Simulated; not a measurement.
# LiO2, PBE: a self-consistent calculation at fixed positions

Program: an electronic-structure code (development build), plane waves with its own PAW datasets. The cell is a crystal's, with a point defect. It was generated, and needn't be a real material.

## Input

Lengths are in Å, energies in eV and positions fractional. Keys for the starting density, mixing and convergence are left out.

```yaml
crystal:
  lattice:
    - [3.049601, 0.009079, 0.003386]
    - [-1.516938, 2.673094, 0.00353]
    - [-1.516835, 0.897525, 4.912739]
  atoms:
    - { symbol: Li, position: [0.495973, 0.475485, 0.523244] }
    - { symbol: O, position: [0.230683, 0.692118, 0.783456] }
    - { symbol: O, position: [0.768372, 0.299155, 0.259277] }
kpoints:
  mp_grid: { grid: [7, 7, 4], shift: [0.5, 0.5, 0.5] }
magnetization:
  spin_polarized: false
scf:
  occupations: { method: fermi_dirac }
  lower_state_search: "off"
hamiltonian:
  pseudopotentials: { kind: paw }
  xc: pbe
basis:
  ecutwfc: 420
```

## Result

- Free energy: -1332.5051 eV per cell, -444.1684 eV per atom (its zero depends on the PAW datasets)
- Energy extrapolated to zero smearing: -1332.3796 eV per cell
- Valence electrons: 15
- k-points at the start of the run: 98
- Spin: not polarised

Electrons near each atom are the smooth valence density's integral over a sphere (radii in Å: Li 1.40, O 0.95). The spheres may overlap, only waves up to 11 Å⁻¹ are summed, and the values aren't ionic charges.

| Atom | Electrons |
|---|---|
| Li 1 | 2.96 |
| O 2 | 5.17 |
| O 3 | 5.17 |

Long-wave Fourier components of the smooth valence density, as its integral over the cell times exp(-iG·r), in electrons:

| h k l | d, Å | Re | Im |
|---|---|---|---|
| 0 0 1 | 4.913 | -1.43 | 0.22 |
| 0 1 0 | 2.633 | -4.26 | -0.34 |
| 1 0 0 | 2.616 | -0.78 | -0.04 |
| 1 -1 -1 | 2.602 | -0.61 | 0.10 |
| 0 1 1 | 2.520 | -5.44 | 0.78 |
| 1 0 -1 | 2.496 | -5.50 | -0.70 |
| 1 -1 0 | 2.488 | -5.51 | -0.04 |
| 0 0 2 | 2.456 | -5.34 | 1.43 |
| 0 1 -1 | 2.162 | 7.26 | 1.40 |
| 1 0 1 | 2.159 | 7.78 | -1.01 |
| 1 -1 -2 | 2.148 | 7.58 | 1.76 |
| 0 1 2 | 1.986 | -0.42 | -0.06 |
| 1 0 -2 | 1.970 | -2.79 | -0.85 |
| 1 -1 1 | 1.968 | -2.97 | 0.65 |

This state isn't known to be the ground state.
